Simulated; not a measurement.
# CsZn4As2Sb, a composed functional: a self-consistent calculation at fixed positions

Program: an electronic-structure code (development build), plane waves with its own PAW datasets. The cell is a crystal's, with a point defect. It was generated, and needn't be a real material.

## Input

Lengths are in Å, energies in eV and positions fractional. Keys for the starting density, mixing and convergence are left out.

```yaml
crystal:
  lattice:
    - [4.172646, -0.003348, 0.003626]
    - [-0.003348, 4.190672, 0.00383]
    - [0.009174, 0.009689, 10.529976]
  atoms:
    - { symbol: Cs, position: [0.989945, 0.00532, 0.50145] }
    - { symbol: Zn, position: [0.9877, 0.496373, 0.157099] }
    - { symbol: Zn, position: [0.491703, 0.01316, 0.151037] }
    - { symbol: Zn, position: [0.994383, 0.496007, 0.84805] }
    - { symbol: Zn, position: [0.496999, 0.002415, 0.842057] }
    - { symbol: As, position: [0.50924, 0.499385, 0.28484] }
    - { symbol: As, position: [0.508017, 0.51131, 0.71838] }
    - { symbol: Sb, position: [0.007795, 0.996893, 0.99806] }
kpoints:
  mp_grid: { grid: [3, 3, 1], shift: [0, 0, 0] }
magnetization:
  spin_polarized: false
scf:
  occupations: { method: fermi_dirac }
hamiltonian:
  pseudopotentials: { kind: paw }
  xc: { preset: r2scan0, exx: 0.246 }
basis:
  ecutwfc: 500
```

## Result

The hybrid ran on the mesh above. Its free energy and density were then corrected to a 4×4×2 mesh, by adding the change that an r2SCAN run showed between the two meshes.

- Free energy: -35212.2256 eV per cell, -4401.5282 eV per atom (its zero depends on the PAW datasets)
- Valence electrons: 102
- k-points at the start of the run: 5
- Spin: not polarised

Electrons near each atom are the smooth valence density's integral over a sphere (radii in Å: Cs 1.40, Zn 1.40, As 1.40, Sb 1.40). The spheres may overlap, only waves up to 11 Å⁻¹ are summed, and the values aren't ionic charges.

| Atom | Electrons |
|---|---|
| Cs 1 | 6.74 |
| Zn 2 | 11.36 |
| Zn 3 | 11.37 |
| Zn 4 | 11.41 |
| Zn 5 | 11.39 |
| As 6 | 14.25 |
| As 7 | 14.29 |
| Sb 8 | 13.59 |

Long-wave Fourier components of the smooth valence density, as its integral over the cell times exp(-iG·r), in electrons:

| h k l | d, Å | Re | Im |
|---|---|---|---|
| 0 0 1 | 10.530 | 26.3 | 0.38 |
| 0 0 2 | 5.265 | -20.7 | 0.59 |
| 0 1 0 | 4.191 | -8.22 | -0.54 |
| 1 0 0 | 4.173 | -8.24 | 1.47 |
| 0 1 1 | 3.896 | 9.75 | -0.01 |
| 0 1 -1 | 3.891 | 12.5 | -1.15 |
| 1 0 1 | 3.881 | 11.3 | -1.15 |
| 1 0 -1 | 3.877 | 10.9 | -0.60 |
| 0 0 3 | 3.510 | -16.2 | -0.20 |
| 0 1 2 | 3.282 | 32.4 | -0.85 |
| 0 1 -2 | 3.276 | 32.9 | 0.54 |
| 1 0 2 | 3.273 | 32.6 | -1.19 |
| 1 0 -2 | 3.267 | 32.5 | -1.75 |
| 1 -1 0 | 2.959 | -1.66 | -2.73 |

This state isn't known to be the ground state.
